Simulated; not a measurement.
# As4Se4F4, a composed functional: a self-consistent calculation at fixed positions

Program: an electronic-structure code (development build), plane waves with its own PAW datasets. The cell is a known structure type with other elements put in, at an estimated volume. It was generated, and needn't be a real material.

## Input

Lengths are in Å, energies in eV and positions fractional. Keys for the starting density, mixing and convergence are left out.

```yaml
crystal:
  lattice:
    - [7.204319, 0.0, 0.0]
    - [0.0, 3.418283, 0.0]
    - [0.0, 0.0, 8.623979]
  atoms:
    - { symbol: As, position: [0.1183, 0.25, 0.1285] }
    - { symbol: As, position: [0.3817, 0.75, 0.6285] }
    - { symbol: As, position: [0.6183, 0.25, 0.3715] }
    - { symbol: As, position: [0.8817, 0.75, 0.8715] }
    - { symbol: Se, position: [0.8346, 0.25, 0.0482] }
    - { symbol: Se, position: [0.6654, 0.75, 0.5482] }
    - { symbol: Se, position: [0.3346, 0.25, 0.4518] }
    - { symbol: Se, position: [0.1654, 0.75, 0.9518] }
    - { symbol: F, position: [0.5156, 0.25, 0.8265] }
    - { symbol: F, position: [0.9844, 0.75, 0.3265] }
    - { symbol: F, position: [0.0156, 0.25, 0.6735] }
    - { symbol: F, position: [0.4844, 0.75, 0.1735] }
kpoints:
  mp_grid: { grid: [3, 5, 2], shift: [0.0, 0.5, 0.0] }
magnetization:
  spin_polarized: false
scf:
  occupations: { method: fermi_dirac, width: 0.0161 }
  lower_state_search: "off"
hamiltonian:
  pseudopotentials: { kind: paw }
  xc: { exchange: { rpw86: 0.77, slater: 0.23 }, correlation: pbe }
total_charge: 1
basis:
  ecutwfc: 420
```

## Result

- Free energy: -44512.5265 eV per cell, -3709.3772 eV per atom (its zero depends on the PAW datasets)
- Energy extrapolated to zero smearing: -44512.5248 eV per cell
- Valence electrons: 151
- k-points at the start of the run: 12
- Spin: not polarised

Electrons near each atom are the smooth valence density's integral over a sphere (radii in Å: As 1.40, Se 1.40, F 0.96). The spheres may overlap, only waves up to 11 Å⁻¹ are summed, and the values aren't ionic charges.

| Atom | Electrons |
|---|---|
| As 1 | 14.27 |
| As 2 | 14.27 |
| As 3 | 14.27 |
| As 4 | 14.27 |
| Se 5 | 15.38 |
| Se 6 | 15.38 |
| Se 7 | 15.38 |
| Se 8 | 15.38 |
| F 9 | 6.55 |
| F 10 | 6.55 |
| F 11 | 6.55 |
| F 12 | 6.55 |

Long-wave Fourier components of the smooth valence density, as its integral over the cell times exp(-iG·r), in electrons:

| h k l | d, Å | Re | Im |
|---|---|---|---|
| 1 0 1 | 5.529 | 40.9 | 0.00 |
| 1 0 -1 | 5.529 | 40.9 | 0.00 |
| 0 0 2 | 4.312 | 26.0 | 0.00 |
| 1 0 2 | 3.700 | -8.30 | 0.00 |
| 1 0 -2 | 3.700 | 8.30 | 0.00 |
| 2 0 0 | 3.602 | 4.11 | 0.00 |
| 2 0 1 | 3.324 | -14.5 | 0.00 |
| 2 0 -1 | 3.324 | 14.5 | 0.00 |
| 0 1 1 | 3.178 | -23.1 | 0.00 |
| 0 1 -1 | 3.178 | 23.1 | 0.00 |
| 1 1 1 | 2.908 | 17.6 | 0.00 |
| 1 1 -1 | 2.908 | 17.6 | 0.00 |
| 1 -1 1 | 2.908 | -17.6 | 0.00 |
| 1 -1 -1 | 2.908 | -17.6 | 0.00 |

This state isn't known to be the ground state.
